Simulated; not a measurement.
# Hg3Sr3O6, r2SCAN: a self-consistent calculation at fixed positions

Program: an electronic-structure code (development build), plane waves with its own PAW datasets. The cell is a known structure type with other elements put in, at an estimated volume, with no exact symmetry. It was generated, and needn't be a real material.

## Input

Lengths are in Å, energies in eV and positions fractional. Keys for the starting density, mixing and convergence are left out.

```yaml
crystal:
  lattice:
    - [3.80669902, 0.00793663, -0.01007833]
    - [-1.89647663, 3.29034267, 0.00102323]
    - [-0.0499317, -0.02297612, 18.76702926]
  atoms:
    - { symbol: Hg, position: [0.388636, 0.006233, 0.668266] }
    - { symbol: Hg, position: [0.001812, 0.375592, 0.335219] }
    - { symbol: Hg, position: [0.617628, 0.617276, 0.00416] }
    - { symbol: Sr, position: [0.36227, 0.006371, 0.168076] }
    - { symbol: Sr, position: [0.051506, 0.413434, 0.832689] }
    - { symbol: Sr, position: [0.647383, 0.621396, 0.503605] }
    - { symbol: O, position: [0.609476, 0.602115, 0.114542] }
    - { symbol: O, position: [0.381038, 0.043851, 0.765974] }
    - { symbol: O, position: [0.000155, 0.368529, 0.433586] }
    - { symbol: O, position: [0.600935, 0.610366, 0.903727] }
    - { symbol: O, position: [0.000476, 0.366235, 0.226432] }
    - { symbol: O, position: [0.347427, 0.98657, 0.561702] }
kpoints:
  mp_grid: { grid: [5, 6, 1], shift: [0.0, 0.5, 0.0] }
magnetization:
  spin_polarized: false
scf:
  occupations: { method: fermi_dirac }
  lower_state_search: "off"
hamiltonian:
  pseudopotentials: { kind: paw }
  xc: r2scan
basis:
  ecutwfc: 500
```

## Result

- Free energy: -55565.3190 eV per cell, -4630.4433 eV per atom (its zero depends on the PAW datasets)
- Energy extrapolated to zero smearing: -55565.3190 eV per cell
- Valence electrons: 126
- k-points at the start of the run: 15
- Spin: not polarised

Electrons near each atom are the smooth valence density's integral over a sphere (radii in Å: Hg 1.40, Sr 1.40, O 0.95). The spheres may overlap, only waves up to 11 Å⁻¹ are summed, and the values aren't ionic charges.

| Atom | Electrons |
|---|---|
| Hg 1 | 19.02 |
| Hg 2 | 18.96 |
| Hg 3 | 18.86 |
| Sr 4 | 8.25 |
| Sr 5 | 8.14 |
| Sr 6 | 8.14 |
| O 7 | 5.66 |
| O 8 | 5.77 |
| O 9 | 5.76 |
| O 10 | 5.74 |
| O 11 | 5.66 |
| O 12 | 5.68 |

Long-wave Fourier components of the smooth valence density, as the integral over the cell of the density times exp(-iG·r), in electrons:

| h k l | d, Å | Re | Im |
|---|---|---|---|
| 0 0 1 | 18.767 | -0.25 | -0.84 |
| 0 0 2 | 9.383 | -0.58 | -1.61 |
| 0 0 3 | 6.256 | 15.8 | -1.52 |
| 0 0 4 | 4.692 | -0.13 | 1.61 |
| 0 0 5 | 3.753 | 0.98 | 3.39 |
| 1 0 0 | 3.302 | -12.6 | -2.54 |
| 0 1 0 | 3.294 | -13.6 | -2.33 |
| 1 -1 0 | 3.290 | -9.80 | -1.08 |
| 1 0 -1 | 3.255 | -25.6 | 38.2 |
| 1 0 1 | 3.249 | -4.64 | -9.63 |
| 0 1 -1 | 3.246 | -5.87 | -6.98 |
| 0 1 1 | 3.243 | -23.7 | 38.5 |
| 1 -1 -1 | 3.243 | 8.04 | 1.15 |
| 1 -1 1 | 3.239 | 46.1 | 0.18 |

This state isn't known to be the ground state.
